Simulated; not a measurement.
# Ti2Te2, PBE +U: a self-consistent calculation at fixed positions

Program: an electronic-structure code (development build), plane waves with its own PAW datasets. The cell is a known structure type with other elements put in, at an estimated volume. It was generated, and needn't be a real material.

## Input

Lengths are in Å, energies in eV and positions fractional. Keys for the starting density, mixing and convergence are left out.

```yaml
crystal:
  lattice:
    - [6.0034352, 3.0017176, 3.0017176]
    - [3.0017176, 6.0034352, 3.0017176]
    - [3.0017176, 3.0017176, 6.0034352]
  atoms:
    - { symbol: Ti, position: [0.0, 0.0, 0.0], spin: 2.0 }
    - { symbol: Ti, position: [0.5, 0.5, 0.5], spin: -2.0 }
    - { symbol: Te, position: [0.25, 0.25, 0.25] }
    - { symbol: Te, position: [0.75, 0.75, 0.75] }
kpoints:
  mp_grid: { grid: [5, 5, 5], shift: [0.0, 0.0, 0.0] }
magnetization:
  spin_polarized: true
scf:
  occupations: { method: fermi_dirac, width: 0.0535 }
hamiltonian:
  pseudopotentials: { kind: paw }
  xc: pbe
  hubbard:
    projectors: all-electron-ortho-atomic
    sites: [{ species: Ti, l: d, u_eff: 5.66 }]
basis:
  ecutwfc: 420
```

## Result

- Free energy: -18956.1372 eV per cell, -4739.0343 eV per atom (its zero depends on the PAW datasets)
- Energy extrapolated to zero smearing: -18956.1372 eV per cell
- Valence electrons: 56
- k-points at the start of the run: 63 (the crystal's symmetry wasn't imposed)
- Spin: collinear
- Total spin moment of the cell: about 0.0 μB

Electrons near each atom are the smooth valence density's integral over a sphere (radii in Å: Ti 1.40, Te 1.40). The spheres may overlap, only waves up to 11 Å⁻¹ are summed, and the values aren't ionic charges. The spin moments are the program's own, from other spheres that don't overlap.

| Atom | Electrons | Spin moment, μB |
|---|---|---|
| Ti 1 | 10.48 | 1.77 |
| Ti 2 | 10.48 | -1.77 |
| Te 3 | 14.30 | 0.00 |
| Te 4 | 14.30 | 0.00 |

Long-wave Fourier components of the smooth valence density, as its integral over the cell times exp(-iG·r), in electrons:

| h k l | d, Å | Re | Im |
|---|---|---|---|
| 2 2 2 | 3.466 | -5.22 | 0.00 |
| 0 1 1 | 3.466 | -5.22 | 0.00 |
| 1 0 1 | 3.466 | -5.22 | 0.00 |
| 1 1 0 | 3.466 | -5.13 | 0.00 |
| 1 1 2 | 3.002 | 33.3 | 0.00 |
| 1 2 1 | 3.002 | 33.4 | 0.00 |
| 2 1 1 | 3.002 | 33.4 | 0.00 |
| 2 3 3 | 2.123 | 23.3 | 0.00 |
| 3 3 2 | 2.123 | 23.6 | 0.00 |
| 3 2 3 | 2.123 | 23.3 | 0.00 |
| 0 1 -1 | 2.123 | 23.7 | 0.00 |
| 1 0 -1 | 2.123 | 23.7 | 0.00 |
| 1 -1 0 | 2.123 | 23.3 | 0.00 |
| 3 4 3 | 1.810 | -1.60 | 0.00 |

This state isn't known to be the ground state.
